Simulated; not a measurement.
# YbSbN6Ba2, r2SCAN +U: a self-consistent calculation at fixed positions

Program: an electronic-structure code (development build), plane waves with its own PAW datasets. The cell is a known structure type with other elements put in, at an estimated volume. It was generated, and needn't be a real material.

## Input

Lengths are in Å, energies in eV and positions fractional. Keys for the starting density, mixing and convergence are left out.

```yaml
crystal:
  lattice:
    - [0.0, 4.229826, 4.229826]
    - [4.229826, 0.0, 4.229826]
    - [4.229826, 4.229826, 0.0]
  atoms:
    - { symbol: Yb, position: [0.5, 0.5, 0.5], spin: 0.3 }
    - { symbol: Sb, position: [0.0, 0.0, 0.0] }
    - { symbol: "N", position: [0.765, 0.235, 0.235] }
    - { symbol: "N", position: [0.235, 0.765, 0.235] }
    - { symbol: "N", position: [0.235, 0.765, 0.765] }
    - { symbol: "N", position: [0.765, 0.235, 0.765] }
    - { symbol: "N", position: [0.235, 0.235, 0.765] }
    - { symbol: "N", position: [0.765, 0.765, 0.235] }
    - { symbol: Ba, position: [0.25, 0.25, 0.25] }
    - { symbol: Ba, position: [0.75, 0.75, 0.75] }
kpoints:
  mp_grid: { grid: [4, 4, 4], shift: [0.0, 0.0, 0.0] }
magnetization:
  spin_polarized: true
scf:
  occupations: { method: fermi_dirac }
hamiltonian:
  pseudopotentials: { kind: paw }
  xc: r2scan
  hubbard:
    projectors: all-electron-ortho-atomic
    sites: [{ species: Yb, l: f, u: 5.97, j: 0.42 }]
    double_counting: amf
basis:
  ecutwfc: 500
```

## Result

- Free energy: -34543.3500 eV per cell, -3454.3350 eV per atom (its zero depends on the PAW datasets)
- Energy extrapolated to zero smearing: -34543.2897 eV per cell
- Valence electrons: 89
- k-points at the start of the run: 36 (the crystal's symmetry wasn't imposed)
- Spin: collinear
- Total spin moment of the cell: about 5.0 μB

Electrons near each atom are the smooth valence density's integral over a sphere (radii in Å: Yb 1.40, Sb 1.40, N 1.02, Ba 1.40). The spheres may overlap, only waves up to 11 Å⁻¹ are summed, and the values aren't ionic charges. The spin moments are the program's own, from other spheres that don't overlap.

| Atom | Electrons | Spin moment, μB |
|---|---|---|
| Yb 1 | 22.31 | -0.95 |
| Sb 2 | 14.31 | -0.01 |
| N 3 | 4.78 | 0.81 |
| N 4 | 4.78 | 0.81 |
| N 5 | 4.78 | 0.81 |
| N 6 | 4.78 | 0.81 |
| N 7 | 4.78 | 0.81 |
| N 8 | 4.78 | 0.81 |
| Ba 9 | 7.40 | 0.01 |
| Ba 10 | 7.40 | 0.01 |

Eigenvalues of the Hubbard occupation matrices (spin up; spin down):

- Yb 1 4f: 0.01 1.00 1.00 1.00 1.00 1.00 1.00; 0.98 0.98 0.99 0.99 0.99 0.99 1.00

Long-wave Fourier components of the smooth valence density, as its integral over the cell times exp(-iG·r), in electrons:

| h k l | d, Å | Re | Im |
|---|---|---|---|
| 0 0 1 | 4.884 | -5.98 | 0.00 |
| 0 1 0 | 4.884 | -5.98 | 0.00 |
| 1 0 0 | 4.884 | -5.98 | 0.00 |
| 1 1 1 | 4.884 | -5.98 | 0.00 |
| 0 1 1 | 4.230 | 27.6 | 0.00 |
| 1 0 1 | 4.230 | 27.6 | 0.00 |
| 1 1 0 | 4.230 | 27.6 | 0.00 |
| 1 2 1 | 2.991 | 25.2 | 0.00 |
| 2 1 1 | 2.991 | 25.2 | 0.00 |
| 0 1 -1 | 2.991 | 25.2 | 0.00 |
| 1 0 -1 | 2.991 | 25.2 | 0.00 |
| 1 1 2 | 2.991 | 25.2 | 0.00 |
| 1 -1 0 | 2.991 | 25.2 | 0.00 |
| 1 1 -1 | 2.551 | -7.44 | 0.00 |

This state isn't known to be the ground state.
